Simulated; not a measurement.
# Sb4Nd3Pt7, PBE: a self-consistent calculation at fixed positions

Program: an electronic-structure code (development build), plane waves with its own PAW datasets. The cell matches entry 1532202 of the Crystallography Open Database, at 1.005 times its volume per atom.

## Input

Lengths are in Å, energies in eV and positions fractional. Keys for the starting density, mixing and convergence are left out.

```yaml
crystal:
  lattice:
    - [0.0, 4.299781, 0.0]
    - [8.232984, -2.149891, 0.0]
    - [-1.795942, 2.149891, -8.069316]
  atoms:
    - { symbol: Sb, position: [0.3629, 0.1342, 0.4084] }
    - { symbol: Sb, position: [0.6371, 0.8658, 0.5916] }
    - { symbol: Nd, position: [0.174, 0.6627, 0.3147] }
    - { symbol: Nd, position: [0.826, 0.3373, 0.6853] }
    - { symbol: Nd, position: [0.5, 0.0, 0.0] }
    - { symbol: Pt, position: [0.1703, 0.0656, 0.725] }
    - { symbol: Pt, position: [0.8297, 0.9344, 0.275] }
    - { symbol: Pt, position: [0.37658, 0.60016, 0.847] }
    - { symbol: Pt, position: [0.62342, 0.39984, 0.153] }
    - { symbol: Pt, position: [0.01363, 0.70966, 0.6824] }
    - { symbol: Pt, position: [0.98637, 0.29034, 0.3176] }
    - { symbol: Pt, position: [0.5, 0.5, 0.5] }
    - { symbol: Sb, position: [0.1714, 0.3171, 0.9743] }
    - { symbol: Sb, position: [0.8286, 0.6829, 0.0257] }
kpoints:
  mp_grid: { grid: [5, 3, 3], shift: [0.5, 0.0, 0.0] }
magnetization:
  spin_polarized: false
scf:
  occupations: { method: gaussian, width: 0.1524 }
  lower_state_search: "off"
hamiltonian:
  pseudopotentials: { kind: paw }
  xc: pbe
basis:
  ecutwfc: 420
```

## Result

- Free energy: -135598.5530 eV per cell, -9685.6109 eV per atom (its zero depends on the PAW datasets)
- Energy extrapolated to zero smearing: -135598.1146 eV per cell
- Valence electrons: 228
- k-points at the start of the run: 23
- Spin: not polarised

Electrons near each atom are the smooth valence density's integral over a sphere (radii in Å: Sb 1.40, Nd 1.40, Pt 1.40). The spheres may overlap, only waves up to 11 Å⁻¹ are summed, and the values aren't ionic charges.

| Atom | Electrons |
|---|---|
| Sb 1 | 13.25 |
| Sb 2 | 13.25 |
| Nd 3 | 11.58 |
| Nd 4 | 11.58 |
| Nd 5 | 11.48 |
| Pt 6 | 17.09 |
| Pt 7 | 17.09 |
| Pt 8 | 17.15 |
| Pt 9 | 17.15 |
| Pt 10 | 17.07 |
| Pt 11 | 17.07 |
| Pt 12 | 16.95 |
| Sb 13 | 13.37 |
| Sb 14 | 13.37 |

Long-wave Fourier components of the smooth valence density, as its integral over the cell times exp(-iG·r), in electrons:

| h k l | d, Å | Re | Im |
|---|---|---|---|
| 0 0 1 | 8.069 | -9.95 | 0.00 |
| 0 1 0 | 8.036 | -15.0 | 0.00 |
| 0 1 -1 | 6.436 | 10.8 | 0.00 |
| 0 1 1 | 5.161 | -27.7 | 0.00 |
| 1 0 0 | 4.078 | 2.59 | 0.00 |
| 1 -1 1 | 4.078 | 2.59 | 0.00 |
| 0 0 2 | 4.035 | -13.2 | 0.00 |
| 0 2 0 | 4.018 | 0.38 | 0.00 |
| 1 0 1 | 3.969 | 19.9 | 0.00 |
| 1 -1 0 | 3.969 | 19.9 | 0.00 |
| 0 1 -2 | 3.968 | -23.8 | 0.00 |
| 0 2 -1 | 3.956 | -25.6 | 0.00 |
| 1 -1 2 | 3.381 | -19.2 | 0.00 |
| 1 0 -1 | 3.381 | -19.2 | 0.00 |

This state isn't known to be the ground state.
